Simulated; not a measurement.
# NEr3Al, PBE: a self-consistent calculation at fixed positions

Program: an electronic-structure code (development build), plane waves with its own PAW datasets. The cell is a known structure type with other elements put in, then strained and with its atoms displaced. It was generated, and needn't be a real material.

## Input

Lengths are in Å, energies in eV and positions fractional. Keys for the starting density, mixing and convergence are left out.

```yaml
crystal:
  lattice:
    - [4.56512, 0.069341, 0.020172]
    - [0.069341, 4.479996, 0.037088]
    - [0.020172, 0.037088, 4.580203]
  atoms:
    - { symbol: "N", position: [0.495911, 0.541961, 0.475636] }
    - { symbol: Er, position: [0.495579, 0.543458, 0.018386] }
    - { symbol: Er, position: [0.012196, 0.512126, 0.53266] }
    - { symbol: Er, position: [0.526211, 0.009069, 0.562567] }
    - { symbol: Al, position: [0.029906, 0.987054, 0.994785] }
kpoints:
  mp_grid: { grid: [4, 4, 4], shift: [0.0, 0.0, 0.0] }
magnetization:
  spin_polarized: false
scf:
  occupations: { method: fermi_dirac }
  lower_state_search: "off"
hamiltonian:
  pseudopotentials: { kind: paw }
  xc: pbe
basis:
  ecutwfc: 420
```

## Result

- Free energy: -37182.4369 eV per cell, -7436.4874 eV per atom (its zero depends on the PAW datasets)
- Energy extrapolated to zero smearing: -37181.7252 eV per cell
- Valence electrons: 74
- k-points at the start of the run: 36
- Spin: not polarised

Electrons near each atom are the smooth valence density's integral over a sphere (radii in Å: N 1.02, Er 1.40, Al 1.40). The spheres may overlap, only waves up to 11 Å⁻¹ are summed, and the values aren't ionic charges.

| Atom | Electrons |
|---|---|
| N 1 | 5.03 |
| Er 2 | 20.35 |
| Er 3 | 20.27 |
| Er 4 | 20.33 |
| Al 5 | 2.12 |

Long-wave Fourier components of the smooth valence density, as its integral over the cell times exp(-iG·r), in electrons:

| h k l | d, Å | Re | Im |
|---|---|---|---|
| 0 0 1 | 4.580 | -19.0 | 7.88 |
| 1 0 0 | 4.563 | -20.5 | 0.63 |
| 0 1 0 | 4.478 | -19.7 | 6.45 |
| 1 0 1 | 3.246 | -12.5 | -1.91 |
| 1 1 0 | 3.246 | -10.8 | 1.02 |
| 0 1 1 | 3.228 | -8.80 | 7.86 |
| 1 0 -1 | 3.219 | -11.0 | -1.33 |
| 0 1 -1 | 3.176 | -10.1 | -2.15 |
| 1 -1 0 | 3.148 | -11.5 | 6.91 |
| 1 1 1 | 2.671 | 33.1 | -16.9 |
| 1 1 -1 | 2.626 | 36.7 | 2.39 |
| 1 -1 -1 | 2.601 | 34.6 | 11.2 |
| 1 -1 1 | 2.588 | 34.5 | -7.91 |
| 0 0 2 | 2.290 | 33.1 | -14.9 |

This state isn't known to be the ground state.
